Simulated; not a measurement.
# Fe2LiAu, a composed functional: a self-consistent calculation at fixed positions

Program: an electronic-structure code (development build), plane waves with its own PAW datasets. The cell is a known structure type with other elements put in, then strained and with its atoms displaced. It was generated, and needn't be a real material.

## Input

Lengths are in Å, energies in eV and positions fractional. Keys for the starting density, mixing and convergence are left out.

```yaml
crystal:
  lattice:
    - [0.006437, 2.976747, 2.843447]
    - [2.93809, -0.001911, 2.851795]
    - [2.930615, 2.97762, 0.005564]
  atoms:
    - { symbol: Fe, position: [0.218192, 0.251649, 0.239206], spin: 4.0 }
    - { symbol: Fe, position: [0.786542, 0.761425, 0.676742], spin: -4.0 }
    - { symbol: Li, position: [0.990209, 0.020274, 0.010693] }
    - { symbol: Au, position: [0.493845, 0.51697, 0.52912] }
kpoints:
  mp_grid: { grid: [5, 5, 5], shift: [0, 0, 0] }
magnetization:
  spin_polarized: true
scf:
  occupations: { method: gaussian, width: 0.1212 }
hamiltonian:
  pseudopotentials: { kind: paw }
  xc: { exchange: pbe, correlation: pbe, exx: { coeff: 0.116 } }
basis:
  ecutwfc: 420
```

## Result

- Free energy: -22311.8697 eV per cell, -5577.9674 eV per atom (its zero depends on the PAW datasets)
- Energy extrapolated to zero smearing: -22311.8690 eV per cell
- Valence electrons: 54
- k-points at the start of the run: 63
- Spin: collinear
- Total spin moment of the cell: about 6.1 μB

Electrons near each atom are the smooth valence density's integral over a sphere (radii in Å: Fe 1.40, Li 1.40, Au 1.40). The spheres may overlap, only waves up to 11 Å⁻¹ are summed, and the values aren't ionic charges. The spin moments are the program's own, from other spheres that don't overlap.

| Atom | Electrons | Spin moment, μB |
|---|---|---|
| Fe 1 | 15.80 | 3.01 |
| Fe 2 | 15.85 | 2.96 |
| Li 3 | 3.47 | -0.03 |
| Au 4 | 18.39 | 0.23 |

Long-wave Fourier components of the smooth valence density, as its integral over the cell times exp(-iG·r), in electrons:

| h k l | d, Å | Re | Im |
|---|---|---|---|
| 0 1 0 | 3.375 | -9.98 | 1.09 |
| 1 1 1 | 3.372 | -11.6 | 2.68 |
| 0 0 1 | 3.363 | -15.2 | 0.94 |
| 1 0 0 | 3.361 | -5.55 | -0.45 |
| 1 0 1 | 2.978 | -8.62 | -7.32 |
| 0 1 1 | 2.931 | -8.82 | -8.58 |
| 1 1 0 | 2.845 | -8.44 | 0.34 |
| 1 -1 0 | 2.089 | 26.0 | 1.80 |
| 1 1 2 | 2.089 | 23.7 | 4.44 |
| 0 1 -1 | 2.058 | 24.8 | -4.57 |
| 2 1 1 | 2.056 | 24.9 | 1.54 |
| 1 2 1 | 2.046 | 25.0 | -0.09 |
| 1 0 -1 | 2.037 | 23.5 | -2.50 |
| 1 -1 1 | 1.787 | -4.42 | 0.36 |

This state isn't known to be the ground state.
